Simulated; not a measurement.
# La4Ge2Zn10, a composed functional: a self-consistent calculation at fixed positions

Program: an electronic-structure code (development build), plane waves with its own PAW datasets. The cell is a known structure type with other elements put in, at an estimated volume. It was generated, and needn't be a real material.

## Input

Lengths are in Å, energies in eV and positions fractional. Keys for the starting density, mixing and convergence are left out.

```yaml
crystal:
  lattice:
    - [4.527625, 0.0, 0.0]
    - [2.263813, -8.333843, 0.0]
    - [0.0, 0.0, -9.087684]
  atoms:
    - { symbol: La, position: [0.79365, 0.4127, 0.75] }
    - { symbol: La, position: [0.20635, 0.5873, 0.25] }
    - { symbol: La, position: [0.0, 0.0, 0.0] }
    - { symbol: La, position: [0.0, 0.0, 0.5] }
    - { symbol: Ge, position: [0.44323, 0.11354, 0.75] }
    - { symbol: Ge, position: [0.55677, 0.88646, 0.25] }
    - { symbol: Zn, position: [0.18519, 0.62962, 0.89132] }
    - { symbol: Zn, position: [0.81481, 0.37038, 0.39132] }
    - { symbol: Zn, position: [0.81481, 0.37038, 0.10868] }
    - { symbol: Zn, position: [0.18519, 0.62962, 0.60868] }
    - { symbol: Zn, position: [0.3441, 0.3118, 0.98482] }
    - { symbol: Zn, position: [0.6559, 0.6882, 0.48482] }
    - { symbol: Zn, position: [0.6559, 0.6882, 0.01518] }
    - { symbol: Zn, position: [0.3441, 0.3118, 0.51518] }
    - { symbol: Zn, position: [0.60207, 0.79586, 0.75] }
    - { symbol: Zn, position: [0.39793, 0.20414, 0.25] }
kpoints:
  mp_grid: { grid: [4, 2, 2], shift: [0.0, 0.5, 0.0] }
magnetization:
  spin_polarized: false
scf:
  occupations: { method: fermi_dirac }
  lower_state_search: "off"
hamiltonian:
  pseudopotentials: { kind: paw }
  xc: { exchange: pbe, correlation: pbe }
basis:
  ecutwfc: 420
```

## Result

- Free energy: -66788.3349 eV per cell, -4174.2709 eV per atom (its zero depends on the PAW datasets)
- Energy extrapolated to zero smearing: -66788.2106 eV per cell
- Valence electrons: 192
- k-points at the start of the run: 8
- Spin: not polarised

Electrons near each atom are the smooth valence density's integral over a sphere (radii in Å: La 1.40, Ge 1.40, Zn 1.40). The spheres may overlap, only waves up to 11 Å⁻¹ are summed, and the values aren't ionic charges.

| Atom | Electrons |
|---|---|
| La 1 | 8.25 |
| La 2 | 8.25 |
| La 3 | 8.10 |
| La 4 | 8.10 |
| Ge 5 | 12.88 |
| Ge 6 | 12.88 |
| Zn 7 | 11.36 |
| Zn 8 | 11.36 |
| Zn 9 | 11.36 |
| Zn 10 | 11.36 |
| Zn 11 | 11.36 |
| Zn 12 | 11.36 |
| Zn 13 | 11.36 |
| Zn 14 | 11.36 |
| Zn 15 | 11.22 |
| Zn 16 | 11.22 |

Long-wave Fourier components of the smooth valence density, as its integral over the cell times exp(-iG·r), in electrons:

| h k l | d, Å | Re | Im |
|---|---|---|---|
| 0 1 0 | 8.334 | -19.3 | 0.00 |
| 0 1 1 | 6.142 | -11.7 | 0.00 |
| 0 1 -1 | 6.142 | 11.7 | 0.00 |
| 0 0 2 | 4.544 | 4.21 | 0.00 |
| 1 0 0 | 4.369 | -27.5 | 0.00 |
| 1 1 0 | 4.369 | -27.5 | 0.00 |
| 0 2 0 | 4.167 | -25.4 | 0.00 |
| 0 1 2 | 3.989 | -20.3 | 0.00 |
| 0 1 -2 | 3.989 | -20.3 | 0.00 |
| 1 0 1 | 3.938 | 10.4 | 0.00 |
| 1 0 -1 | 3.938 | -10.4 | 0.00 |
| 1 1 1 | 3.938 | -10.4 | 0.00 |
| 1 1 -1 | 3.938 | 10.4 | 0.00 |
| 0 2 1 | 3.788 | 22.8 | 0.00 |

This state isn't known to be the ground state.
